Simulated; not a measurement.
# La2GeMgO6, r2SCAN: a self-consistent calculation at fixed positions

Program: an electronic-structure code (development build), plane waves with its own PAW datasets. The cell is strained, with displaced atoms. It was generated, and needn't be a real material.

## Input

Lengths are in Å, energies in eV and positions fractional. Keys for the starting density, mixing and convergence are left out.

```yaml
crystal:
  lattice:
    - [2.742212, 1.573481, 4.409431]
    - [-2.640064, 1.574135, 4.345831]
    - [0.05164, -3.089738, 4.356902]
  atoms:
    - { symbol: La, position: [0.757193, 0.761492, 0.750802] }
    - { symbol: Ge, position: [0.496409, 0.481584, 0.512238] }
    - { symbol: Mg, position: [0.987285, 0.002121, 0.004234] }
    - { symbol: O, position: [0.697097, 0.247593, 0.785696] }
    - { symbol: O, position: [0.778158, 0.69086, 0.267438] }
    - { symbol: O, position: [0.285853, 0.763689, 0.690335] }
    - { symbol: O, position: [0.209859, 0.327118, 0.72891] }
    - { symbol: O, position: [0.722002, 0.198244, 0.350879] }
    - { symbol: O, position: [0.305776, 0.735226, 0.224675] }
    - { symbol: La, position: [0.24822, 0.245052, 0.253424] }
kpoints:
  mp_grid: { grid: [4, 4, 4], shift: [0.5, 0.0, 0.5] }
magnetization:
  spin_polarized: false
scf:
  occupations: { method: fermi_dirac, width: 0.0664 }
  lower_state_search: "off"
hamiltonian:
  pseudopotentials: { kind: paw }
  xc: r2scan
total_charge: -2
basis:
  ecutwfc: 500
```

## Result

- Free energy: -22149.0812 eV per cell, -2214.9081 eV per atom (its zero depends on the PAW datasets)
- Energy extrapolated to zero smearing: -22149.0470 eV per cell
- Valence electrons: 84
- k-points at the start of the run: 32
- Spin: not polarised

Electrons near each atom are the smooth valence density's integral over a sphere (radii in Å: La 1.40, Ge 1.40, Mg 1.40, O 0.95). The spheres may overlap, only waves up to 11 Å⁻¹ are summed, and the values aren't ionic charges.

| Atom | Electrons |
|---|---|
| La 1 | 8.67 |
| Ge 2 | 16.29 |
| Mg 3 | 10.05 |
| O 4 | 5.93 |
| O 5 | 5.89 |
| O 6 | 5.94 |
| O 7 | 5.97 |
| O 8 | 6.01 |
| O 9 | 5.89 |
| La 10 | 8.62 |

Long-wave Fourier components of the smooth valence density, as its integral over the cell times exp(-iG·r), in electrons:

| h k l | d, Å | Re | Im |
|---|---|---|---|
| 1 0 0 | 4.426 | -6.18 | 0.56 |
| 0 0 1 | 4.381 | -7.52 | 1.22 |
| 0 1 0 | 4.370 | -4.99 | -0.88 |
| 1 1 1 | 4.370 | -7.25 | -0.25 |
| 1 0 1 | 3.828 | 16.0 | -0.40 |
| 1 1 0 | 3.816 | 15.9 | 3.94 |
| 0 1 1 | 3.754 | 16.8 | 0.36 |
| 2 1 1 | 2.713 | 14.7 | 0.35 |
| 0 1 -1 | 2.692 | 12.9 | 3.12 |
| 1 0 -1 | 2.692 | 14.7 | 0.88 |
| 1 -1 0 | 2.691 | 12.8 | 2.17 |
| 1 1 2 | 2.670 | 15.3 | 0.88 |
| 1 2 1 | 2.661 | 14.6 | 1.63 |
| 2 0 1 | 2.316 | 5.93 | 1.10 |

This state isn't known to be the ground state.
